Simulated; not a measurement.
# HfAu3, RPBE: a self-consistent calculation at fixed positions

Program: an electronic-structure code (development build), plane waves with its own PAW datasets. The cell is a known structure type with other elements put in, at an estimated volume. It was generated, and needn't be a real material.

## Input

Lengths are in Å, energies in eV and positions fractional. Keys for the starting density, mixing and convergence are left out.

```yaml
crystal:
  lattice:
    - [0.0, 4.219049, 0.0]
    - [4.219049, 0.0, 0.0]
    - [2.109525, 2.109525, -4.338971]
  atoms:
    - { symbol: Hf, position: [0.0, 0.0, 0.0] }
    - { symbol: Au, position: [0.75, 0.25, 0.5] }
    - { symbol: Au, position: [0.25, 0.75, 0.5] }
    - { symbol: Au, position: [0.5, 0.5, 0.0] }
kpoints:
  mp_grid: { grid: [5, 5, 4], shift: [0.0, 0.0, 0.0] }
magnetization:
  spin_polarized: false
scf:
  occupations: { method: fermi_dirac }
  lower_state_search: "off"
hamiltonian:
  pseudopotentials: { kind: paw }
  xc: rpbe
basis:
  ecutwfc: 420
```

## Result

- Free energy: -55225.7919 eV per cell, -13806.4480 eV per atom (its zero depends on the PAW datasets)
- Energy extrapolated to zero smearing: -55225.7632 eV per cell
- Valence electrons: 83
- k-points at the start of the run: 33
- Spin: not polarised

Electrons near each atom are the smooth valence density's integral over a sphere (radii in Å: Hf 1.40, Au 1.40). The spheres may overlap, only waves up to 11 Å⁻¹ are summed, and the values aren't ionic charges.

| Atom | Electrons |
|---|---|
| Hf 1 | 23.71 |
| Au 2 | 17.85 |
| Au 3 | 17.85 |
| Au 4 | 17.84 |

Long-wave Fourier components of the smooth valence density, as the integral over the cell of the density times exp(-iG·r), in electrons:

| h k l | d, Å | Re | Im |
|---|---|---|---|
| 0 0 1 | 4.339 | 5.98 | 0.00 |
| 0 1 0 | 3.794 | 5.80 | 0.00 |
| 1 0 0 | 3.794 | 5.80 | 0.00 |
| 0 1 1 | 3.794 | 5.80 | 0.00 |
| 1 0 1 | 3.794 | 5.80 | 0.00 |
| 1 1 1 | 2.983 | 5.50 | 0.00 |
| 1 -1 0 | 2.983 | 5.49 | 0.00 |
| 1 1 0 | 2.458 | 43.3 | 0.00 |
| 1 -1 1 | 2.458 | 43.3 | 0.00 |
| 1 -1 -1 | 2.458 | 43.3 | 0.00 |
| 1 1 2 | 2.458 | 43.3 | 0.00 |
| 0 1 -1 | 2.386 | 5.40 | 0.00 |
| 1 0 -1 | 2.386 | 5.40 | 0.00 |
| 0 1 2 | 2.386 | 5.40 | 0.00 |

This state isn't known to be the ground state.
